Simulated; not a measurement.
# Ni2CeSi2, r2SCAN +U with spin-orbit coupling: a self-consistent calculation at fixed positions

Program: an electronic-structure code (development build), plane waves with its own PAW datasets. The cell matches entry 1526699 of the Crystallography Open Database, at 1.009 times its volume per atom.

## Input

Lengths are in Å, energies in eV and positions fractional. Keys for the starting density, mixing and convergence are left out.

```yaml
crystal:
  lattice:
    - [0.0, 4.03819, 0.0]
    - [4.03819, 0.0, 0.0]
    - [2.019095, 2.019095, -4.792586]
  atoms:
    - { symbol: Ni, position: [0.75, 0.25, 0.5], spin: 2, spin_axis: [-0.91625, -0.2853, -0.28122] }
    - { symbol: Ni, position: [0.25, 0.75, 0.5], spin: 2, spin_axis: [-0.91625, -0.2853, -0.28122] }
    - { symbol: Ce, position: [0.0, 0.0, 0.0], spin: 1, spin_axis: [-0.91625, -0.2853, -0.28122] }
    - { symbol: Si, position: [0.371, 0.371, 0.258] }
    - { symbol: Si, position: [0.629, 0.629, 0.742] }
kpoints:
  mp_grid: { grid: [5, 5, 4], shift: [0.5, 0.5, 0.0] }
magnetization:
  noncollinear: true
  spin_orbit: true
scf:
  occupations: { method: fermi_dirac, width: 0.016 }
hamiltonian:
  pseudopotentials: { kind: paw_fr }
  xc: r2scan
  hubbard:
    projectors: all-electron-ortho-atomic
    sites: [{ species: Ce, l: f, u_eff: 3.05 }]
basis:
  ecutwfc: 500
```

## Result

- Free energy: -19543.9131 eV per cell, -3908.7826 eV per atom (its zero depends on the PAW datasets)
- Energy extrapolated to zero smearing: -19543.9112 eV per cell
- Valence electrons: 56
- k-points at the start of the run: 51
- Spin: spinor wavefunctions
- Total spin moment of the cell: about (-1.3, -0.4, -0.4) μB

Electrons near each atom are the smooth valence density's integral over a sphere (radii in Å: Ni 1.38, Ce 1.40, Si 1.40). The spheres may overlap, only waves up to 11 Å⁻¹ are summed, and the values aren't ionic charges. The spin moments are the program's own, under a smooth weight round each atom that overlaps its neighbours', so an atom can show some of a neighbour's spin and they needn't add up to the total.

| Atom | Electrons | Spin moment (x, y, z), μB |
|---|---|---|
| Ni 1 | 17.94 | -0.15, -0.05, -0.05 |
| Ni 2 | 17.94 | -0.15, -0.05, -0.05 |
| Ce 3 | 9.38 | -0.81, -0.25, -0.25 |
| Si 4 | 3.71 | -0.01, 0.00, 0.00 |
| Si 5 | 3.71 | -0.01, 0.00, 0.00 |

Eigenvalues of the Hubbard occupation matrices (spin and orbital together):

- Ce 3 4f: 0.01 0.01 0.01 0.01 0.01 0.01 0.01 0.01 0.01 0.01 0.01 0.01 0.01 0.96

Long-wave Fourier components of the smooth valence density, as its integral over the cell times exp(-iG·r), in electrons:

| h k l | d, Å | Re | Im |
|---|---|---|---|
| 0 0 1 | 4.793 | -24.3 | 0.00 |
| 0 1 0 | 3.721 | 3.79 | 0.00 |
| 0 1 1 | 3.721 | 3.79 | 0.00 |
| 1 0 0 | 3.721 | 3.79 | 0.00 |
| 1 0 1 | 3.721 | 3.79 | 0.00 |
| 1 1 1 | 2.855 | -20.7 | 0.00 |
| 1 -1 0 | 2.855 | -20.7 | 0.00 |
| 0 1 2 | 2.506 | 3.99 | 0.00 |
| 0 1 -1 | 2.506 | 3.98 | 0.00 |
| 1 0 2 | 2.506 | 4.01 | 0.00 |
| 1 0 -1 | 2.506 | 4.00 | 0.00 |
| 1 1 0 | 2.453 | 27.3 | 0.00 |
| 1 1 2 | 2.453 | 27.3 | 0.00 |
| 1 -1 1 | 2.453 | 27.3 | 0.00 |

This state isn't known to be the ground state. An open f shell has many self-consistent states, and a run often ends in a higher one.
